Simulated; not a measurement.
# K6B2P4, PBEsol: a self-consistent calculation at fixed positions

Program: an electronic-structure code (development build), plane waves with its own PAW datasets. The cell is a slab in vacuum. It was generated, and needn't be a real material.

## Input

Lengths are in Å, energies in eV and positions fractional. Keys for the starting density, mixing and convergence are left out.

```yaml
crystal:
  lattice:
    - [6.32897, 0.0, 0.0]
    - [2.386811, 8.804988, 0.0]
    - [0.0, 0.0, 21.55991097]
  atoms:
    - { symbol: K, position: [0.268778, 0.538982, 0.39434069] }
    - { symbol: K, position: [0.842185, 0.106727, 0.56958352] }
    - { symbol: K, position: [0.72225, 0.630511, 0.60574976] }
    - { symbol: K, position: [0.145105, 0.058364, 0.41786559] }
    - { symbol: B, position: [0.271203, 0.886822, 0.55320578] }
    - { symbol: B, position: [0.725476, 0.297493, 0.43726064] }
    - { symbol: K, position: [0.634114, 0.824499, 0.45320572] }
    - { symbol: K, position: [0.341975, 0.347899, 0.53971571] }
    - { symbol: P, position: [0.142145, 0.753011, 0.51926841] }
    - { symbol: P, position: [0.3615, 0.014752, 0.59324636] }
    - { symbol: P, position: [0.814519, 0.448804, 0.46659931] }
    - { symbol: P, position: [0.582541, 0.164478, 0.39425024] }
kpoints:
  mp_grid: { grid: [3, 2, 1], shift: [0.0, 0.0, 0.0] }
magnetization:
  spin_polarized: false
scf:
  occupations: { method: methfessel_paxton, width: 0.0399 }
  lower_state_search: "off"
hamiltonian:
  pseudopotentials: { kind: paw }
  xc: pbesol
efield:
  axis: 3
  dipole_correction: true
basis:
  ecutwfc: 420
```

## Result

- Free energy: -12363.3712 eV per cell, -1030.2809 eV per atom (its zero depends on the PAW datasets)
- Energy extrapolated to zero smearing: -12363.3712 eV per cell
- Valence electrons: 80
- k-points at the start of the run: 4
- Spin: not polarised

Electrons near each atom are the smooth valence density's integral over a sphere (radii in Å: K 1.40, B 1.15, P 1.39). The spheres may overlap, only waves up to 11 Å⁻¹ are summed, and the values aren't ionic charges.

| Atom | Electrons |
|---|---|
| K 1 | 7.81 |
| K 2 | 7.84 |
| K 3 | 7.79 |
| K 4 | 7.83 |
| B 5 | 3.22 |
| B 6 | 2.92 |
| K 7 | 7.84 |
| K 8 | 7.83 |
| P 9 | 4.61 |
| P 10 | 4.79 |
| P 11 | 4.66 |
| P 12 | 4.43 |

Long-wave Fourier components of the smooth valence density, as the integral over the cell of the density times exp(-iG·r), in electrons:

| h k l | d, Å | Re | Im |
|---|---|---|---|
| 0 0 1 | 21.560 | -70.1 | -1.95 |
| 0 0 2 | 10.780 | 44.7 | 2.73 |
| 0 1 0 | 8.805 | 3.81 | -1.70 |
| 0 1 1 | 8.151 | -6.49 | 2.79 |
| 0 1 -1 | 8.151 | -0.67 | 0.12 |
| 0 0 3 | 7.187 | -14.4 | -1.92 |
| 0 1 2 | 6.819 | 6.31 | -2.85 |
| 0 1 -2 | 6.819 | -0.59 | 1.17 |
| 1 0 0 | 6.109 | -5.39 | -0.99 |
| 1 0 1 | 5.877 | -0.88 | 1.28 |
| 1 0 -1 | 5.877 | 9.39 | 0.43 |
| 1 1 0 | 5.776 | 1.06 | -1.39 |
| 1 1 1 | 5.580 | 3.51 | -1.39 |
| 1 1 -1 | 5.580 | -5.76 | 3.82 |

This state isn't known to be the ground state.
